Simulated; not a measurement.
# C4Rb2Cu2, PBE: a self-consistent calculation at fixed positions

Program: an electronic-structure code (development build), plane waves with its own PAW datasets. The cell is a known structure type with other elements put in, at an estimated volume. It was generated, and needn't be a real material.

## Input

Lengths are in Å, energies in eV and positions fractional. Keys for the starting density, mixing and convergence are left out.

```yaml
crystal:
  lattice:
    - [5.068241, 0.0, 0.0]
    - [0.0, 5.068241, 0.0]
    - [0.0, 0.0, 7.853307]
  atoms:
    - { symbol: C, position: [0.1223, 0.5, 0.5] }
    - { symbol: C, position: [0.5, 0.1223, 0.0] }
    - { symbol: C, position: [0.8777, 0.5, 0.5] }
    - { symbol: C, position: [0.5, 0.8777, 0.0] }
    - { symbol: Rb, position: [0.0, 0.0, 0.25] }
    - { symbol: Rb, position: [0.0, 0.0, 0.75] }
    - { symbol: Cu, position: [0.5, 0.5, 0.0] }
    - { symbol: Cu, position: [0.5, 0.5, 0.5] }
kpoints:
  mp_grid: { grid: [4, 4, 3], shift: [0.5, 0.5, 0.0] }
magnetization:
  spin_polarized: false
scf:
  occupations: { method: fermi_dirac, width: 0.0259 }
  lower_state_search: "off"
hamiltonian:
  pseudopotentials: { kind: paw }
  xc: pbe
basis:
  ecutwfc: 420
```

## Result

- Free energy: -20786.4406 eV per cell, -2598.3051 eV per atom (its zero depends on the PAW datasets)
- Energy extrapolated to zero smearing: -20786.4406 eV per cell
- Valence electrons: 72
- k-points at the start of the run: 6
- Spin: not polarised

Electrons near each atom are the smooth valence density's integral over a sphere (radii in Å: C 1.06, Rb 1.40, Cu 1.40). The spheres may overlap, only waves up to 11 Å⁻¹ are summed, and the values aren't ionic charges.

| Atom | Electrons |
|---|---|
| C 1 | 4.29 |
| C 2 | 4.29 |
| C 3 | 4.29 |
| C 4 | 4.29 |
| Rb 5 | 7.46 |
| Rb 6 | 7.46 |
| Cu 7 | 18.74 |
| Cu 8 | 18.74 |

Long-wave Fourier components of the smooth valence density, as its integral over the cell times exp(-iG·r), in electrons:

| h k l | d, Å | Re | Im |
|---|---|---|---|
| 0 1 0 | 5.068 | -23.1 | 0.00 |
| 1 0 0 | 5.068 | -23.1 | 0.00 |
| 0 1 1 | 4.258 | 10.9 | 0.00 |
| 0 1 -1 | 4.258 | 10.9 | 0.00 |
| 1 0 1 | 4.258 | -10.9 | 0.00 |
| 1 0 -1 | 4.258 | -10.9 | 0.00 |
| 0 0 2 | 3.927 | 33.0 | 0.00 |
| 1 1 0 | 3.584 | 33.4 | 0.00 |
| 1 -1 0 | 3.584 | 33.4 | 0.00 |
| 0 1 2 | 3.104 | -39.7 | 0.00 |
| 0 1 -2 | 3.104 | -39.7 | 0.00 |
| 1 0 2 | 3.104 | -39.7 | 0.00 |
| 1 0 -2 | 3.104 | -39.7 | 0.00 |
| 1 1 2 | 2.647 | 14.6 | 0.00 |

This state isn't known to be the ground state.
